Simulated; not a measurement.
# As2B2O8, r2SCAN: a self-consistent calculation at fixed positions

Program: an electronic-structure code (development build), plane waves with its own PAW datasets. The cell is a slab in vacuum. It was generated, and needn't be a real material.

## Input

Lengths are in Å, energies in eV and positions fractional. Keys for the starting density, mixing and convergence are left out.

```yaml
crystal:
  lattice:
    - [4.563572, 0.0, 0.0]
    - [-0.030882, -4.521161, 0.0]
    - [0.0, 0.0, 18.849295]
  atoms:
    - { symbol: As, position: [0.460237, 0.470853, 0.157082] }
    - { symbol: As, position: [0.913868, 0.976814, 0.33715] }
    - { symbol: B, position: [0.416373, 0.95481, 0.080458] }
    - { symbol: B, position: [0.881105, 0.431183, 0.257396] }
    - { symbol: O, position: [0.552396, 0.709049, 0.113854] }
    - { symbol: O, position: [0.057724, 0.222292, 0.301995] }
    - { symbol: O, position: [0.171644, 0.78456, 0.026502] }
    - { symbol: O, position: [0.684432, 0.264751, 0.210701] }
    - { symbol: O, position: [0.273894, 0.187695, 0.100868] }
    - { symbol: O, position: [0.749108, 0.719455, 0.29242] }
    - { symbol: O, position: [0.707334, 0.026709, 0.028967] }
    - { symbol: O, position: [0.201825, 0.615283, 0.205631] }
kpoints:
  mp_grid: { grid: [4, 4, 1], shift: [0.5, 0.5, 0.0] }
magnetization:
  spin_polarized: false
scf:
  occupations: { method: cold, width: 0.0415 }
  lower_state_search: "off"
hamiltonian:
  pseudopotentials: { kind: paw }
  xc: r2scan
basis:
  ecutwfc: 500
```

## Result

- Free energy: -14575.3839 eV per cell, -1214.6153 eV per atom (its zero depends on the PAW datasets)
- Energy extrapolated to zero smearing: -14575.3824 eV per cell
- Valence electrons: 84
- k-points at the start of the run: 8
- Spin: not polarised

Electrons near each atom are the smooth valence density's integral over a sphere (radii in Å: As 1.40, B 1.15, O 0.95). The spheres may overlap, only waves up to 11 Å⁻¹ are summed, and the values aren't ionic charges.

| Atom | Electrons |
|---|---|
| As 1 | 17.80 |
| As 2 | 16.65 |
| B 3 | 4.89 |
| B 4 | 3.85 |
| O 5 | 6.45 |
| O 6 | 6.28 |
| O 7 | 5.31 |
| O 8 | 5.91 |
| O 9 | 5.93 |
| O 10 | 5.93 |
| O 11 | 5.32 |
| O 12 | 5.84 |

Long-wave Fourier components of the smooth valence density, as the integral over the cell of the density times exp(-iG·r), in electrons:

| h k l | d, Å | Re | Im |
|---|---|---|---|
| 0 0 1 | 18.849 | 23.7 | -61.5 |
| 0 0 2 | 9.425 | -19.3 | -17.0 |
| 0 0 3 | 6.283 | 6.29 | -3.91 |
| 0 0 4 | 4.712 | -6.56 | -14.9 |
| 1 0 0 | 4.564 | -1.65 | 3.62 |
| 0 1 0 | 4.521 | 2.80 | 2.18 |
| 1 0 1 | 4.435 | -13.2 | -9.52 |
| 1 0 -1 | 4.435 | -22.8 | -8.92 |
| 0 1 1 | 4.396 | -6.63 | 5.70 |
| 0 1 -1 | 4.396 | -4.27 | -0.90 |
| 1 0 2 | 4.107 | -18.9 | 21.8 |
| 1 0 -2 | 4.107 | 8.47 | -35.6 |
| 0 1 2 | 4.076 | 10.1 | 23.9 |
| 0 1 -2 | 4.076 | 12.9 | -13.3 |

This state isn't known to be the ground state.
